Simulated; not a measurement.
# Au, r2SCAN50: a self-consistent calculation at fixed positions

Program: an electronic-structure code (development build), plane waves with its own PAW datasets. The system is an isolated atom, molecule or cluster in a periodic box.

## Input

Lengths are in Å, energies in eV and positions fractional. Keys for the starting density, mixing and convergence are left out.

```yaml
crystal:
  lattice:
    - [9.829846, 0.0, 0.0]
    - [0.0, 9.700247, 0.0]
    - [0.0, 0.0, 9.679508]
  atoms:
    - { symbol: Au, position: [0.5, 0.5, 0.5], spin: 1.0 }
kpoints:
  mp_grid: { grid: [1, 1, 1], shift: [0, 0, 0] }
magnetization:
  spin_polarized: true
scf:
  occupations: { method: methfessel_paxton, width: 0.1464 }
hamiltonian:
  pseudopotentials: { kind: paw }
  xc: r2scan50
basis:
  ecutwfc: 500
```

## Result

- Free energy: -13154.7219 eV per cell, -13154.7219 eV per atom (its zero depends on the PAW datasets)
- Valence electrons: 19
- k-points at the start of the run: 1
- Spin: collinear
- Total spin moment of the cell: about 1.0 μB

Electrons near each atom are the smooth valence density's integral over a sphere (radii in Å: Au 1.40). The spheres may overlap, only waves up to 11 Å⁻¹ are summed, and the values aren't ionic charges. The spin moments are the program's own, from other spheres that don't overlap.

| Atom | Electrons | Spin moment, μB |
|---|---|---|
| Au 1 | 17.62 | 1.00 |

Long-wave Fourier components of the smooth valence density, as its integral over the cell times exp(-iG·r), in electrons:

| h k l | d, Å | Re | Im |
|---|---|---|---|
| 1 0 0 | 9.830 | -18.1 | 0.00 |
| 0 1 0 | 9.700 | -18.1 | 0.00 |
| 0 0 1 | 9.680 | -18.1 | 0.00 |
| 1 1 0 | 6.904 | 17.2 | 0.00 |
| 1 -1 0 | 6.904 | 17.2 | 0.00 |
| 1 0 1 | 6.897 | 17.2 | 0.00 |
| 1 0 -1 | 6.897 | 17.2 | 0.00 |
| 0 1 1 | 6.852 | 17.2 | 0.00 |
| 0 1 -1 | 6.852 | 17.2 | 0.00 |
| 1 1 1 | 5.621 | -16.4 | 0.00 |
| 1 1 -1 | 5.621 | -16.4 | 0.00 |
| 1 -1 1 | 5.621 | -16.4 | 0.00 |
| 1 -1 -1 | 5.621 | -16.4 | 0.00 |
| 2 0 0 | 4.915 | 15.7 | 0.00 |

This state isn't known to be the ground state.
